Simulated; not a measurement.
# Ba2F2Co2Sb2, PBE +U: a self-consistent calculation at fixed positions

Program: an electronic-structure code (development build), plane waves with its own PAW datasets. The cell is a known structure type with other elements put in, then strained and with its atoms displaced. It was generated, and needn't be a real material.

## Input

Lengths are in Å, energies in eV and positions fractional. Keys for the starting density, mixing and convergence are left out.

```yaml
crystal:
  lattice:
    - [4.432891, 0.034413, 0.020763]
    - [0.034413, 4.43106, -0.038453]
    - [0.045746, -0.084722, 9.843224]
  atoms:
    - { symbol: Ba, position: [0.758304, 0.76609, 0.335868] }
    - { symbol: Ba, position: [0.252356, 0.253853, 0.64298] }
    - { symbol: F, position: [0.264097, 0.749465, 0.501147] }
    - { symbol: F, position: [0.735493, 0.251368, 0.506116] }
    - { symbol: Co, position: [0.251354, 0.792976, 0.004003], spin: -2.0 }
    - { symbol: Co, position: [0.756533, 0.28, 0.001828], spin: 2.0 }
    - { symbol: Sb, position: [0.258292, 0.244096, 0.157415] }
    - { symbol: Sb, position: [0.783066, 0.769601, 0.824319] }
kpoints:
  mp_grid: { grid: [4, 4, 2], shift: [0.0, 0.5, 0.0] }
magnetization:
  spin_polarized: true
scf:
  occupations: { method: fermi_dirac }
  lower_state_search: "off"
hamiltonian:
  pseudopotentials: { kind: paw }
  xc: pbe
  hubbard: { projectors: atomic, sites: [{ species: Co, l: d, u_eff: 5.87 }] }
basis:
  ecutwfc: 420
```

## Result

- Free energy: -36740.2413 eV per cell, -4592.5302 eV per atom (its zero depends on the PAW datasets)
- Valence electrons: 98
- Spin: collinear
- Total spin moment of the cell: about 0.0 μB

Electrons near each atom are the smooth valence density's integral over a sphere (radii in Å: Ba 1.40, F 0.96, Co 1.39, Sb 1.40). The spheres may overlap, only waves up to 11 Å⁻¹ are summed, and the values aren't ionic charges. The spin moments are the program's own, from other spheres that don't overlap.

| Atom | Electrons | Spin moment, μB |
|---|---|---|
| Ba 1 | 7.34 | 0.00 |
| Ba 2 | 7.39 | 0.00 |
| F 3 | 6.70 | 0.00 |
| F 4 | 6.70 | 0.00 |
| Co 5 | 16.25 | -1.94 |
| Co 6 | 16.20 | 1.99 |
| Sb 7 | 13.24 | 0.01 |
| Sb 8 | 13.10 | 0.00 |

Long-wave Fourier components of the smooth valence density, as its integral over the cell times exp(-iG·r), in electrons:

| h k l | d, Å | Re | Im |
|---|---|---|---|
| 0 0 1 | 9.842 | 23.3 | -0.13 |
| 0 0 2 | 4.921 | 26.5 | -3.71 |
| 1 0 0 | 4.432 | 1.32 | -0.30 |
| 0 1 0 | 4.430 | 3.37 | -0.41 |
| 0 1 -1 | 4.066 | 11.7 | -1.04 |
| 1 0 1 | 4.056 | -8.24 | 1.58 |
| 1 0 -1 | 4.027 | 12.6 | -2.76 |
| 0 1 1 | 4.014 | -8.04 | -0.56 |
| 0 1 -2 | 3.321 | 24.0 | -4.03 |
| 1 0 2 | 3.309 | -25.5 | -0.44 |
| 0 0 3 | 3.281 | 3.38 | -2.37 |
| 1 0 -2 | 3.278 | 21.9 | -5.06 |
| 0 1 2 | 3.264 | -23.6 | -2.13 |
| 1 1 0 | 3.158 | 10.7 | -2.62 |

This state isn't known to be the ground state.
